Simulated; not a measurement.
# Ni2Fe2Tm, a composed functional: a self-consistent calculation at fixed positions

Program: an electronic-structure code (development build), plane waves with its own PAW datasets. The cell is a known structure type with other elements put in, at an estimated volume. It was generated, and needn't be a real material.

## Input

Lengths are in Å, energies in eV and positions fractional. Keys for the starting density, mixing and convergence are left out.

```yaml
crystal:
  lattice:
    - [0.0, 3.602845, 0.0]
    - [3.602845, 0.0, 0.0]
    - [1.801422, 1.801422, -4.386932]
  atoms:
    - { symbol: Ni, position: [0.75, 0.25, 0.5] }
    - { symbol: Ni, position: [0.25, 0.75, 0.5] }
    - { symbol: Fe, position: [0.375, 0.375, 0.25] }
    - { symbol: Fe, position: [0.625, 0.625, 0.75] }
    - { symbol: Tm, position: [0.0, 0.0, 0.0] }
kpoints:
  mp_grid: { grid: [3, 3, 3], shift: [0, 0, 0] }
magnetization:
  spin_polarized: false
scf:
  occupations: { method: fermi_dirac }
hamiltonian:
  pseudopotentials: { kind: paw }
  xc: { preset: r2scan0, exx: 0.248 }
basis:
  ecutwfc: 500
```

## Result

The hybrid ran on the mesh above. Its free energy and density were then corrected to a 5×5×4 mesh, by adding the change that an r2SCAN run showed between the two meshes.

- Free energy: -33559.8561 eV per cell, -6711.9712 eV per atom (its zero depends on the PAW datasets)
- Valence electrons: 91
- k-points at the start of the run: 6
- Spin: not polarised

Electrons near each atom are the smooth valence density's integral over a sphere (radii in Å: Ni 1.38, Fe 1.40, Tm 1.40). The spheres may overlap, only waves up to 11 Å⁻¹ are summed, and the values aren't ionic charges.

| Atom | Electrons |
|---|---|
| Ni 1 | 18.86 |
| Ni 2 | 18.86 |
| Fe 3 | 17.02 |
| Fe 4 | 17.02 |
| Tm 5 | 20.97 |

Long-wave Fourier components of the smooth valence density, as its integral over the cell times exp(-iG·r), in electrons:

| h k l | d, Å | Re | Im |
|---|---|---|---|
| 0 0 1 | 4.387 | -12.6 | 0.00 |
| 0 1 0 | 3.333 | -0.66 | 0.00 |
| 0 1 1 | 3.333 | -0.65 | 0.00 |
| 1 0 0 | 3.333 | -0.66 | 0.00 |
| 1 0 1 | 3.333 | -0.65 | 0.00 |
| 1 1 1 | 2.548 | 9.60 | 0.00 |
| 1 -1 0 | 2.548 | 9.60 | 0.00 |
| 0 1 2 | 2.271 | 26.2 | 0.00 |
| 0 1 -1 | 2.271 | 26.2 | 0.00 |
| 1 0 -1 | 2.271 | 26.2 | 0.00 |
| 1 0 2 | 2.271 | 26.2 | 0.00 |
| 1 1 0 | 2.203 | 35.2 | 0.00 |
| 1 -1 1 | 2.203 | 35.2 | 0.00 |
| 1 -1 -1 | 2.203 | 35.2 | 0.00 |

This state isn't known to be the ground state.
